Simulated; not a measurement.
# O6NdNbBa2, PBE: a self-consistent calculation at fixed positions

Program: an electronic-structure code (development build), plane waves with its own PAW datasets. The cell matches entry 1528499 of the Crystallography Open Database, at 1.030 times its volume per atom.

## Input

Lengths are in Å, energies in eV and positions fractional. Keys for the starting density, mixing and convergence are left out.

```yaml
crystal:
  lattice:
    - [3.059577, 3.052649, 4.311775]
    - [3.059577, -3.052649, 4.311775]
    - [3.079755, 3.052649, -4.311775]
  atoms:
    - { symbol: O, position: [0.292, 0.953, 0.193] }
    - { symbol: O, position: [0.24, 0.515, 0.807] }
    - { symbol: O, position: [0.708, 0.047, 0.807] }
    - { symbol: O, position: [0.76, 0.485, 0.193] }
    - { symbol: Nd, position: [1.0, 0.5, 0.5] }
    - { symbol: O, position: [0.276, 0.547, 0.271] }
    - { symbol: O, position: [0.724, 0.453, 0.729] }
    - { symbol: Nb, position: [0.5, 0.5, 1.0] }
    - { symbol: Ba, position: [0.7509, 0.9981, 0.2472] }
    - { symbol: Ba, position: [0.2491, 0.0019, 0.7528] }
kpoints:
  mp_grid: { grid: [4, 4, 4], shift: [0.5, 0.5, 0.5] }
magnetization:
  spin_polarized: false
scf:
  occupations: { method: fermi_dirac }
  lower_state_search: "off"
hamiltonian:
  pseudopotentials: { kind: paw }
  xc: pbe
basis:
  ecutwfc: 420
```

## Result

- Free energy: -27200.2912 eV per cell, -2720.0291 eV per atom (its zero depends on the PAW datasets)
- Energy extrapolated to zero smearing: -27199.9659 eV per cell
- Valence electrons: 83
- k-points at the start of the run: 22
- Spin: not polarised

Electrons near each atom are the smooth valence density's integral over a sphere (radii in Å: O 0.95, Nd 1.40, Nb 1.40, Ba 1.40). The spheres may overlap, only waves up to 11 Å⁻¹ are summed, and the values aren't ionic charges.

| Atom | Electrons |
|---|---|
| O 1 | 5.70 |
| O 2 | 5.70 |
| O 3 | 5.70 |
| O 4 | 5.70 |
| Nd 5 | 11.61 |
| O 6 | 5.71 |
| O 7 | 5.71 |
| Nb 8 | 12.24 |
| Ba 9 | 7.34 |
| Ba 10 | 7.34 |

Long-wave Fourier components of the smooth valence density, as its integral over the cell times exp(-iG·r), in electrons:

| h k l | d, Å | Re | Im |
|---|---|---|---|
| 0 0 1 | 5.007 | 6.13 | 0.00 |
| 1 1 0 | 4.996 | 5.10 | 0.00 |
| 0 1 -1 | 4.983 | -3.48 | 0.00 |
| 1 0 0 | 4.983 | -3.48 | 0.00 |
| 0 1 0 | 4.329 | -17.7 | 0.00 |
| 1 0 1 | 4.329 | -17.7 | 0.00 |
| 1 1 -1 | 4.312 | 17.1 | 0.00 |
| 1 1 1 | 3.070 | 11.2 | 0.00 |
| 0 1 -2 | 3.058 | -12.3 | 0.00 |
| 1 0 -1 | 3.058 | -12.3 | 0.00 |
| 1 -1 1 | 3.053 | 11.7 | 0.00 |
| 1 2 -1 | 3.053 | -12.8 | 0.00 |
| 2 1 0 | 3.053 | -12.8 | 0.00 |
| 0 1 1 | 2.615 | 4.79 | 0.00 |

This state isn't known to be the ground state.
